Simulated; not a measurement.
# Rb2F6Sn, r2SCAN: a self-consistent calculation at fixed positions

Program: an electronic-structure code (development build), plane waves with its own PAW datasets. The cell is a known structure type with other elements put in, then strained and with its atoms displaced. It was generated, and needn't be a real material.

## Input

Lengths are in Å, energies in eV and positions fractional. Keys for the starting density, mixing and convergence are left out.

```yaml
crystal:
  lattice:
    - [6.192682, 0.009539, -0.051167]
    - [-3.08808, 5.131617, -0.02442]
    - [-0.042112, -0.047521, 4.856618]
  atoms:
    - { symbol: Rb, position: [0.33817, 0.660504, 0.692981] }
    - { symbol: Rb, position: [0.68228, 0.340338, 0.293103] }
    - { symbol: F, position: [0.146687, 0.854106, 0.20782] }
    - { symbol: F, position: [0.155862, 0.290622, 0.230236] }
    - { symbol: F, position: [0.715053, 0.854784, 0.232087] }
    - { symbol: F, position: [0.856709, 0.156346, 0.787998] }
    - { symbol: F, position: [0.299083, 0.144048, 0.788833] }
    - { symbol: F, position: [0.841827, 0.688561, 0.827773] }
    - { symbol: Sn, position: [0.011837, 0.993472, 0.994086] }
kpoints:
  mp_grid: { grid: [4, 4, 4], shift: [0.5, 0.5, 0.5] }
magnetization:
  spin_polarized: false
scf:
  occupations: { method: gaussian, width: 0.0975 }
  lower_state_search: "off"
hamiltonian:
  pseudopotentials: { kind: paw }
  xc: r2scan
basis:
  ecutwfc: 500
```

## Result

- Free energy: -17461.0403 eV per cell, -1940.1156 eV per atom (its zero depends on the PAW datasets)
- Energy extrapolated to zero smearing: -17461.0403 eV per cell
- Valence electrons: 74
- k-points at the start of the run: 32
- Spin: not polarised

Electrons near each atom are the smooth valence density's integral over a sphere (radii in Å: Rb 1.40, F 0.96, Sn 1.40). The spheres may overlap, only waves up to 11 Å⁻¹ are summed, and the values aren't ionic charges.

| Atom | Electrons |
|---|---|
| Rb 1 | 7.45 |
| Rb 2 | 7.45 |
| F 3 | 6.88 |
| F 4 | 6.80 |
| F 5 | 6.77 |
| F 6 | 6.77 |
| F 7 | 6.83 |
| F 8 | 6.89 |
| Sn 9 | 14.20 |

Long-wave Fourier components of the smooth valence density, as its integral over the cell times exp(-iG·r), in electrons:

| h k l | d, Å | Re | Im |
|---|---|---|---|
| 1 0 0 | 5.310 | 16.7 | -0.26 |
| 1 -1 0 | 5.296 | 16.7 | -1.72 |
| 0 1 0 | 5.136 | 15.5 | -0.06 |
| 0 0 1 | 4.855 | 16.1 | -0.68 |
| 1 0 -1 | 3.628 | 12.4 | 1.40 |
| 1 -1 -1 | 3.587 | 14.3 | -3.27 |
| 1 -1 1 | 3.571 | 11.7 | -4.93 |
| 0 1 -1 | 3.563 | 12.5 | 1.77 |
| 1 0 1 | 3.540 | 14.9 | -0.43 |
| 0 1 1 | 3.494 | 12.4 | 0.96 |
| 2 -1 0 | 3.096 | 6.96 | -2.36 |
| 1 1 0 | 3.000 | 6.50 | -1.68 |
| 1 -2 0 | 2.993 | 6.47 | -1.60 |
| 2 0 0 | 2.655 | -12.2 | 0.20 |

This state isn't known to be the ground state.
